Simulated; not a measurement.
# Se4Cu4, a composed functional +U: a self-consistent calculation at fixed positions

Program: an electronic-structure code (development build), plane waves with its own PAW datasets. The cell is a known structure type with other elements put in, at an estimated volume. It was generated, and needn't be a real material.

## Input

Lengths are in Å, energies in eV and positions fractional. Keys for the starting density, mixing and convergence are left out.

```yaml
crystal:
  lattice:
    - [0.0, 3.500578, 0.0]
    - [5.787812, -1.750289, 0.0]
    - [1.820035, 0.0, -7.790322]
  atoms:
    - { symbol: Se, position: [0.329, 0.658, 0.313] }
    - { symbol: Se, position: [0.671, 0.342, 0.687] }
    - { symbol: Se, position: [0.393, 0.786, 0.725] }
    - { symbol: Se, position: [0.607, 0.214, 0.275] }
    - { symbol: Cu, position: [0.3547, 0.7094, 0.0192] }
    - { symbol: Cu, position: [0.6453, 0.2906, 0.9808] }
    - { symbol: Cu, position: [0.0335, 0.067, 0.7039] }
    - { symbol: Cu, position: [0.9665, 0.933, 0.2961] }
kpoints:
  mp_grid: { grid: [5, 3, 3], shift: [0.5, 0.0, 0.0] }
magnetization:
  spin_polarized: false
scf:
  occupations: { method: gaussian, width: 0.0366 }
  lower_state_search: "off"
hamiltonian:
  pseudopotentials: { kind: paw }
  xc: { exchange: { rpw86: 0.27, b88: 0.73 }, correlation: pbesol }
  hubbard:
    projectors: all-electron-ortho-atomic
    sites: [{ species: Cu, l: d, u_eff: 1.87 }]
basis:
  ecutwfc: 420
```

## Result

- Free energy: -48548.1808 eV per cell, -6068.5226 eV per atom (its zero depends on the PAW datasets)
- Energy extrapolated to zero smearing: -48548.1801 eV per cell
- Valence electrons: 140
- k-points at the start of the run: 23
- Spin: not polarised

Electrons near each atom are the smooth valence density's integral over a sphere (radii in Å: Se 1.40, Cu 1.40). The spheres may overlap, only waves up to 11 Å⁻¹ are summed, and the values aren't ionic charges.

| Atom | Electrons |
|---|---|
| Se 1 | 15.07 |
| Se 2 | 15.07 |
| Se 3 | 15.04 |
| Se 4 | 15.04 |
| Cu 5 | 18.52 |
| Cu 6 | 18.52 |
| Cu 7 | 18.76 |
| Cu 8 | 18.76 |

Eigenvalues of the Hubbard occupation matrices (for one spin):

- Cu 5 3d: 0.94 0.98 0.99 1.00 1.00
- Cu 6 3d: 0.94 0.98 0.99 1.00 1.00
- Cu 7 3d: 0.87 0.98 0.99 1.00 1.00
- Cu 8 3d: 0.87 0.98 0.99 1.00 1.00

Long-wave Fourier components of the smooth valence density, as the integral over the cell of the density times exp(-iG·r), in electrons:

| h k l | d, Å | Re | Im |
|---|---|---|---|
| 0 0 1 | 7.790 | 9.44 | 0.00 |
| 0 1 0 | 5.636 | 13.9 | 0.00 |
| 0 1 1 | 5.157 | -0.49 | 0.00 |
| 0 1 -1 | 4.141 | -23.9 | 0.00 |
| 0 0 2 | 3.895 | -36.9 | 0.00 |
| 0 1 2 | 3.612 | -34.4 | 0.00 |
| 1 0 0 | 3.343 | -18.1 | 0.00 |
| 1 -1 0 | 3.343 | -18.1 | 0.00 |
| 1 0 1 | 3.150 | -20.8 | 0.00 |
| 1 -1 -1 | 3.150 | -20.8 | 0.00 |
| 1 0 -1 | 3.000 | -18.0 | 0.00 |
| 1 -1 1 | 3.000 | -18.0 | 0.00 |
| 0 1 -2 | 2.910 | -19.4 | 0.00 |
| 0 2 1 | 2.867 | -32.2 | 0.00 |

This state isn't known to be the ground state.
